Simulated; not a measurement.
# Sm, r2SCAN: a self-consistent calculation at fixed positions

Program: an electronic-structure code (development build), plane waves with its own PAW datasets. The cell is a known structure type with other elements put in, then strained and with its atoms displaced. It was generated, and needn't be a real material.

## Input

Lengths are in Å, energies in eV and positions fractional. Keys for the starting density, mixing and convergence are left out.

```yaml
crystal:
  lattice:
    - [0.003423, 2.471631, 2.473058]
    - [2.477398, 0.000388, 2.476093]
    - [2.474929, 2.472196, 0.002857]
  atoms:
    - { symbol: Sm, position: [0.967698, 0.000223, 0.016692] }
kpoints:
  mp_grid: { grid: [6, 6, 6], shift: [0.0, 0.0, 0.0] }
magnetization:
  spin_polarized: false
scf:
  occupations: { method: fermi_dirac }
  lower_state_search: standard
hamiltonian:
  pseudopotentials: { kind: paw }
  xc: r2scan
basis:
  ecutwfc: 500
```

## Result

- Free energy: -8252.9430 eV per cell, -8252.9430 eV per atom (its zero depends on the PAW datasets)
- Energy extrapolated to zero smearing: -8252.8829 eV per cell
- Valence electrons: 16
- k-points at the start of the run: 112
- Spin: not polarised

Electrons near each atom are the smooth valence density's integral over a sphere (radii in Å: Sm 1.40). The spheres may overlap, only waves up to 11 Å⁻¹ are summed, and the values aren't ionic charges.

| Atom | Electrons |
|---|---|
| Sm 1 | 13.80 |

Long-wave Fourier components of the smooth valence density, as its integral over the cell times exp(-iG·r), in electrons:

| h k l | d, Å | Re | Im |
|---|---|---|---|
| 1 1 1 | 2.858 | 8.17 | 0.79 |
| 0 1 0 | 2.858 | 8.21 | -0.01 |
| 0 0 1 | 2.854 | 8.14 | -0.86 |
| 1 0 0 | 2.853 | 8.02 | 1.65 |
| 0 1 1 | 2.474 | 6.98 | -0.74 |
| 1 1 0 | 2.473 | 6.88 | 1.41 |
| 1 0 1 | 2.472 | 6.99 | 0.69 |
| 1 2 1 | 1.751 | 3.91 | 0.37 |
| 1 1 2 | 1.749 | 3.95 | -0.03 |
| 1 -1 0 | 1.748 | 3.86 | 0.80 |
| 0 1 -1 | 1.748 | 3.93 | 0.41 |
| 2 1 1 | 1.748 | 3.77 | 1.16 |
| 1 0 -1 | 1.747 | 3.75 | 1.19 |
| 1 2 2 | 1.493 | 2.54 | -0.02 |

This state isn't known to be the ground state.
